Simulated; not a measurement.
# O5Eu, PBE: a self-consistent calculation at fixed positions

Program: an electronic-structure code (development build), plane waves with its own PAW datasets. The cell is a known structure type with other elements put in, then strained and with its atoms displaced. It was generated, and needn't be a real material.

## Input

Lengths are in Å, energies in eV and positions fractional. Keys for the starting density, mixing and convergence are left out.

```yaml
crystal:
  lattice:
    - [4.627398, 0.008505, 0.020927]
    - [-2.306334, 4.090737, -0.009313]
    - [0.017292, 0.001098, 3.864577]
  atoms:
    - { symbol: O, position: [0.310172, 0.665766, 0.98554] }
    - { symbol: O, position: [0.678821, 0.33081, 0.98996] }
    - { symbol: O, position: [0.493999, 0.016093, 0.514495] }
    - { symbol: O, position: [0.478521, 0.502026, 0.496476] }
    - { symbol: O, position: [0.991259, 0.474542, 0.481817] }
    - { symbol: Eu, position: [0.95839, 0.981318, 0.001959] }
kpoints:
  mp_grid: { grid: [5, 5, 5], shift: [0.5, 0.5, 0.5] }
magnetization:
  spin_polarized: false
scf:
  occupations: { method: fermi_dirac }
  lower_state_search: "off"
hamiltonian:
  pseudopotentials: { kind: paw }
  xc: pbe
basis:
  ecutwfc: 420
```

## Result

- Free energy: -11582.9657 eV per cell, -1930.4943 eV per atom (its zero depends on the PAW datasets)
- Energy extrapolated to zero smearing: -11582.5155 eV per cell
- Valence electrons: 47
- k-points at the start of the run: 63
- Spin: not polarised

Electrons near each atom are the smooth valence density's integral over a sphere (radii in Å: O 0.95, Eu 1.40). The spheres may overlap, only waves up to 11 Å⁻¹ are summed, and the values aren't ionic charges.

| Atom | Electrons |
|---|---|
| O 1 | 5.27 |
| O 2 | 5.27 |
| O 3 | 5.19 |
| O 4 | 5.19 |
| O 5 | 5.18 |
| Eu 6 | 14.41 |

Long-wave Fourier components of the smooth valence density, as its integral over the cell times exp(-iG·r), in electrons:

| h k l | d, Å | Re | Im |
|---|---|---|---|
| 0 1 0 | 4.095 | 1.76 | 0.10 |
| 1 0 0 | 4.035 | 2.31 | 2.34 |
| 1 -1 0 | 4.022 | 0.62 | 2.13 |
| 0 0 1 | 3.865 | 6.82 | 0.39 |
| 0 1 1 | 2.811 | 8.75 | 2.50 |
| 0 1 -1 | 2.810 | 8.99 | 1.54 |
| 1 0 1 | 2.802 | 9.59 | 1.62 |
| 1 -1 1 | 2.797 | 8.00 | 0.22 |
| 1 0 -1 | 2.780 | 9.18 | 3.77 |
| 1 -1 -1 | 2.776 | 7.83 | 1.18 |
| 1 1 0 | 2.355 | 10.2 | 2.93 |
| 1 -2 0 | 2.348 | 10.6 | -1.99 |
| 2 -1 0 | 2.314 | 9.75 | 3.05 |
| 0 2 0 | 2.047 | 11.6 | 1.60 |

This state isn't known to be the ground state.
